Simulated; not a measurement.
# O12Co2Re2Sr4, a composed functional: a self-consistent calculation at fixed positions

Program: an electronic-structure code (development build), plane waves with its own PAW datasets. The cell is strained, with displaced atoms. It was generated, and needn't be a real material.

## Input

Lengths are in Å, energies in eV and positions fractional. Keys for the starting density, mixing and convergence are left out.

```yaml
crystal:
  lattice:
    - [-2.780306, 8.516269, 4.030461]
    - [5.57076, -0.010745, 0.029652]
    - [2.758816, 2.824369, -4.015298]
  atoms:
    - { symbol: O, position: [0.114726, 0.274126, 0.125024] }
    - { symbol: O, position: [0.608383, 0.308404, 0.616858] }
    - { symbol: O, position: [0.134493, 0.763747, 0.16437] }
    - { symbol: O, position: [0.643639, 0.764936, 0.644489] }
    - { symbol: O, position: [0.388833, 0.712651, 0.374046] }
    - { symbol: O, position: [0.884136, 0.696257, 0.894595] }
    - { symbol: O, position: [0.350764, 0.209859, 0.367204] }
    - { symbol: O, position: [0.852482, 0.225248, 0.857823] }
    - { symbol: Co, position: [0.003859, 0.997172, 0.018744] }
    - { symbol: Co, position: [0.507733, 0.998409, 0.491455] }
    - { symbol: Re, position: [0.248083, 0.50374, 0.259596] }
    - { symbol: Re, position: [0.749125, 0.496082, 0.74768] }
    - { symbol: Sr, position: [0.383523, 0.26007, 0.875893] }
    - { symbol: Sr, position: [0.877554, 0.237898, 0.365813] }
    - { symbol: Sr, position: [0.116538, 0.747844, 0.629074] }
    - { symbol: Sr, position: [0.62992, 0.760053, 0.114668] }
    - { symbol: O, position: [0.128793, 0.244784, 0.62155] }
    - { symbol: O, position: [0.635183, 0.231983, 0.119961] }
    - { symbol: O, position: [0.380151, 0.743706, 0.885291] }
    - { symbol: O, position: [0.871514, 0.738062, 0.394485] }
kpoints:
  mp_grid: { grid: [2, 4, 4], shift: [0.5, 0.0, 0.5] }
magnetization:
  spin_polarized: false
scf:
  occupations: { method: fermi_dirac, width: 0.1258 }
  lower_state_search: "off"
hamiltonian:
  pseudopotentials: { kind: paw }
  xc: { exchange: { rpw86: 0.14, rpbe: 0.86 }, correlation: lda }
basis:
  ecutwfc: 420
```

## Result

- Free energy: -53615.4987 eV per cell, -2680.7749 eV per atom (its zero depends on the PAW datasets)
- Energy extrapolated to zero smearing: -53615.1346 eV per cell
- Valence electrons: 176
- k-points at the start of the run: 16
- Spin: not polarised

Electrons near each atom are the smooth valence density's integral over a sphere (radii in Å: O 0.95, Co 1.39, Re 1.40, Sr 1.40). The spheres may overlap, only waves up to 11 Å⁻¹ are summed, and the values aren't ionic charges.

| Atom | Electrons |
|---|---|
| O 1 | 5.76 |
| O 2 | 5.80 |
| O 3 | 5.76 |
| O 4 | 5.79 |
| O 5 | 5.78 |
| O 6 | 5.77 |
| O 7 | 5.72 |
| O 8 | 5.77 |
| Co 9 | 16.74 |
| Co 10 | 16.64 |
| Re 11 | 14.30 |
| Re 12 | 14.68 |
| Sr 13 | 8.01 |
| Sr 14 | 8.03 |
| Sr 15 | 8.03 |
| Sr 16 | 8.02 |
| O 17 | 5.75 |
| O 18 | 5.77 |
| O 19 | 5.70 |
| O 20 | 5.78 |

Long-wave Fourier components of the smooth valence density, as its integral over the cell times exp(-iG·r), in electrons:

| h k l | d, Å | Re | Im |
|---|---|---|---|
| 1 0 0 | 9.290 | 0.39 | 1.67 |
| 0 0 1 | 4.854 | -0.83 | -2.97 |
| 1 -1 0 | 4.794 | 0.37 | 0.00 |
| 0 1 1 | 4.755 | 1.26 | -5.14 |
| 2 0 0 | 4.645 | 5.80 | -2.67 |
| 1 0 1 | 4.633 | 2.83 | -1.48 |
| 0 1 0 | 4.607 | 5.14 | 0.56 |
| 1 -1 -1 | 4.561 | 1.04 | -0.94 |
| 1 0 -1 | 4.034 | 44.6 | 3.41 |
| 2 -1 0 | 3.981 | 42.4 | -4.20 |
| 1 1 1 | 3.966 | 43.1 | -1.12 |
| 1 1 0 | 3.679 | -0.28 | 0.11 |
| 2 0 1 | 3.678 | 0.25 | 0.08 |
| 2 -1 -1 | 3.650 | 0.02 | 0.77 |

This state isn't known to be the ground state.
